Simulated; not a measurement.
# SeSb, r2SCAN: a self-consistent calculation at fixed positions

Program: an electronic-structure code (development build), plane waves with its own PAW datasets. The cell is a known structure type with other elements put in, at an estimated volume. It was generated, and needn't be a real material.

## Input

Lengths are in Å, energies in eV and positions fractional. Keys for the starting density, mixing and convergence are left out.

```yaml
crystal:
  lattice:
    - [0.0, 3.015508, 3.015508]
    - [3.015508, 0.0, 3.015508]
    - [3.015508, 3.015508, 0.0]
  atoms:
    - { symbol: Se, position: [0.0, 0.0, 0.0] }
    - { symbol: Sb, position: [0.5, 0.5, 0.5] }
kpoints:
  mp_grid: { grid: [5, 5, 5], shift: [0.0, 0.0, 0.0] }
magnetization:
  spin_polarized: false
scf:
  occupations: { method: fermi_dirac }
  lower_state_search: "off"
hamiltonian:
  pseudopotentials: { kind: paw }
  xc: r2scan
basis:
  ecutwfc: 500
```

## Result

- Free energy: -11977.1539 eV per cell, -5988.5769 eV per atom (its zero depends on the PAW datasets)
- Energy extrapolated to zero smearing: -11977.1296 eV per cell
- Valence electrons: 31
- k-points at the start of the run: 10
- Spin: not polarised

Electrons near each atom are the smooth valence density's integral over a sphere (radii in Å: Se 1.40, Sb 1.40). The spheres may overlap, only waves up to 11 Å⁻¹ are summed, and the values aren't ionic charges.

| Atom | Electrons |
|---|---|
| Se 1 | 14.88 |
| Sb 2 | 12.86 |

Long-wave Fourier components of the smooth valence density, as its integral over the cell times exp(-iG·r), in electrons:

| h k l | d, Å | Re | Im |
|---|---|---|---|
| 0 0 1 | 3.482 | 1.99 | 0.00 |
| 0 1 0 | 3.482 | 1.99 | 0.00 |
| 1 0 0 | 3.482 | 1.99 | 0.00 |
| 1 1 1 | 3.482 | 1.99 | 0.00 |
| 0 1 1 | 3.015 | 19.7 | 0.00 |
| 1 0 1 | 3.015 | 19.7 | 0.00 |
| 1 1 0 | 3.015 | 19.7 | 0.00 |
| 0 1 -1 | 2.132 | 14.6 | 0.00 |
| 1 0 -1 | 2.132 | 14.6 | 0.00 |
| 1 1 2 | 2.132 | 14.6 | 0.00 |
| 1 2 1 | 2.132 | 14.6 | 0.00 |
| 1 -1 0 | 2.132 | 14.6 | 0.00 |
| 2 1 1 | 2.132 | 14.6 | 0.00 |
| 0 1 2 | 1.818 | 1.80 | 0.00 |

This state isn't known to be the ground state.
